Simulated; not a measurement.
# I4Bi4, PBE: a self-consistent calculation at fixed positions

Program: an electronic-structure code (development build), plane waves with its own PAW datasets. The cell is strained, with displaced atoms. It was generated, and needn't be a real material.

## Input

Lengths are in Å, energies in eV and positions fractional. Keys for the starting density, mixing and convergence are left out.

```yaml
crystal:
  lattice:
    - [-0.010965, 4.357522, 0.106534]
    - [7.0072, -2.196565, -0.232217]
    - [3.382689, -0.248135, -10.315968]
  atoms:
    - { symbol: I, position: [0.878272, 0.721734, 0.6222] }
    - { symbol: I, position: [0.144064, 0.26425, 0.386904] }
    - { symbol: Bi, position: [0.210341, 0.405147, 0.730751] }
    - { symbol: Bi, position: [0.813654, 0.605477, 0.27218] }
    - { symbol: Bi, position: [0.79855, 0.638868, 0.972727] }
    - { symbol: Bi, position: [0.178381, 0.357467, 0.006249] }
    - { symbol: I, position: [0.516032, 0.063094, 0.792804] }
    - { symbol: I, position: [0.462571, 0.945739, 0.205138] }
kpoints:
  mp_grid: { grid: [4, 3, 2], shift: [0.0, 0.0, 0.0] }
magnetization:
  spin_polarized: false
scf:
  occupations: { method: fermi_dirac }
  lower_state_search: "off"
hamiltonian:
  pseudopotentials: { kind: paw }
  xc: pbe
basis:
  ecutwfc: 420
```

## Result

- Free energy: -79639.5308 eV per cell, -9954.9414 eV per atom (its zero depends on the PAW datasets)
- Energy extrapolated to zero smearing: -79639.5281 eV per cell
- Valence electrons: 128
- k-points at the start of the run: 14
- Spin: not polarised

Electrons near each atom are the smooth valence density's integral over a sphere (radii in Å: I 1.40, Bi 1.40). The spheres may overlap, only waves up to 11 Å⁻¹ are summed, and the values aren't ionic charges.

| Atom | Electrons |
|---|---|
| I 1 | 15.08 |
| I 2 | 15.05 |
| Bi 3 | 12.72 |
| Bi 4 | 12.64 |
| Bi 5 | 12.86 |
| Bi 6 | 12.92 |
| I 7 | 15.07 |
| I 8 | 15.06 |

Long-wave Fourier components of the smooth valence density, as the integral over the cell of the density times exp(-iG·r), in electrons:

| h k l | d, Å | Re | Im |
|---|---|---|---|
| 0 0 1 | 10.217 | 9.16 | 2.61 |
| 0 1 1 | 6.653 | 0.26 | -2.78 |
| 0 1 0 | 6.597 | -12.8 | -0.50 |
| 0 0 2 | 5.109 | -20.8 | 2.97 |
| 0 1 2 | 4.917 | 6.59 | -3.39 |
| 0 1 -1 | 4.849 | -5.00 | 2.56 |
| 1 0 0 | 4.148 | 6.24 | -2.83 |
| 1 -1 0 | 4.122 | 7.72 | -3.82 |
| 1 -1 -1 | 4.038 | -9.71 | 0.47 |
| 1 0 1 | 3.926 | -11.7 | 0.87 |
| 1 0 -1 | 3.765 | -12.3 | 1.12 |
| 1 -1 1 | 3.638 | -8.52 | 2.00 |
| 0 1 3 | 3.551 | -72.0 | -1.29 |
| 0 1 -2 | 3.509 | -36.6 | -0.66 |

This state isn't known to be the ground state.
